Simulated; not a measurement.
# Dy2Ge2Al2, a composed functional: a self-consistent calculation at fixed positions

Program: an electronic-structure code (development build), plane waves with its own PAW datasets. The cell is a known structure type with other elements put in, at an estimated volume. It was generated, and needn't be a real material.

## Input

Lengths are in Å, energies in eV and positions fractional. Keys for the starting density, mixing and convergence are left out.

```yaml
crystal:
  lattice:
    - [4.02957704, 0.0, 0.0]
    - [2.01478852, -5.19316336, 0.0]
    - [0.0, 0.0, -5.73496345]
  atoms:
    - { symbol: Dy, position: [0.3099, 0.3802, 0.75] }
    - { symbol: Dy, position: [0.6901, 0.6198, 0.25] }
    - { symbol: Ge, position: [0.6058, 0.7884, 0.75] }
    - { symbol: Ge, position: [0.3942, 0.2116, 0.25] }
    - { symbol: Al, position: [0.0, 0.0, 0.0] }
    - { symbol: Al, position: [0.0, 0.0, 0.5] }
kpoints:
  mp_grid: { grid: [5, 4, 3], shift: [0.0, 0.5, 0.5] }
magnetization:
  spin_polarized: false
scf:
  occupations: { method: fermi_dirac }
  lower_state_search: "off"
hamiltonian:
  pseudopotentials: { kind: paw }
  xc:
    exchange: { pbe: { weight: 1.0, kappa: 0.827, mu: 0.2369 } }
    correlation: pbesol
basis:
  ecutwfc: 420
```

## Result

- Free energy: -30979.9248 eV per cell, -5163.3208 eV per atom (its zero depends on the PAW datasets)
- Energy extrapolated to zero smearing: -30979.1769 eV per cell
- Valence electrons: 74
- k-points at the start of the run: 20
- Spin: not polarised

Electrons near each atom are the smooth valence density's integral over a sphere (radii in Å: Dy 1.40, Ge 1.40, Al 1.40). The spheres may overlap, only waves up to 11 Å⁻¹ are summed, and the values aren't ionic charges.

| Atom | Electrons |
|---|---|
| Dy 1 | 17.95 |
| Dy 2 | 17.95 |
| Ge 3 | 13.10 |
| Ge 4 | 13.10 |
| Al 5 | 2.15 |
| Al 6 | 2.15 |

Long-wave Fourier components of the smooth valence density, as its integral over the cell times exp(-iG·r), in electrons:

| h k l | d, Å | Re | Im |
|---|---|---|---|
| 0 1 0 | 5.193 | -15.1 | 0.00 |
| 0 1 1 | 3.849 | -1.14 | 0.00 |
| 0 1 -1 | 3.849 | 1.14 | 0.00 |
| 1 0 0 | 3.757 | -25.7 | 0.00 |
| 1 1 0 | 3.757 | -25.7 | 0.00 |
| 1 0 1 | 3.143 | 11.9 | 0.00 |
| 1 0 -1 | 3.143 | -11.9 | 0.00 |
| 1 1 1 | 3.143 | -11.9 | 0.00 |
| 1 1 -1 | 3.143 | 11.9 | 0.00 |
| 0 0 2 | 2.868 | -42.6 | 0.00 |
| 1 2 0 | 2.626 | 28.4 | 0.00 |
| 1 -1 0 | 2.626 | 28.4 | 0.00 |
| 0 2 0 | 2.597 | -13.9 | 0.00 |
| 0 1 2 | 2.510 | 12.2 | 0.00 |

This state isn't known to be the ground state.
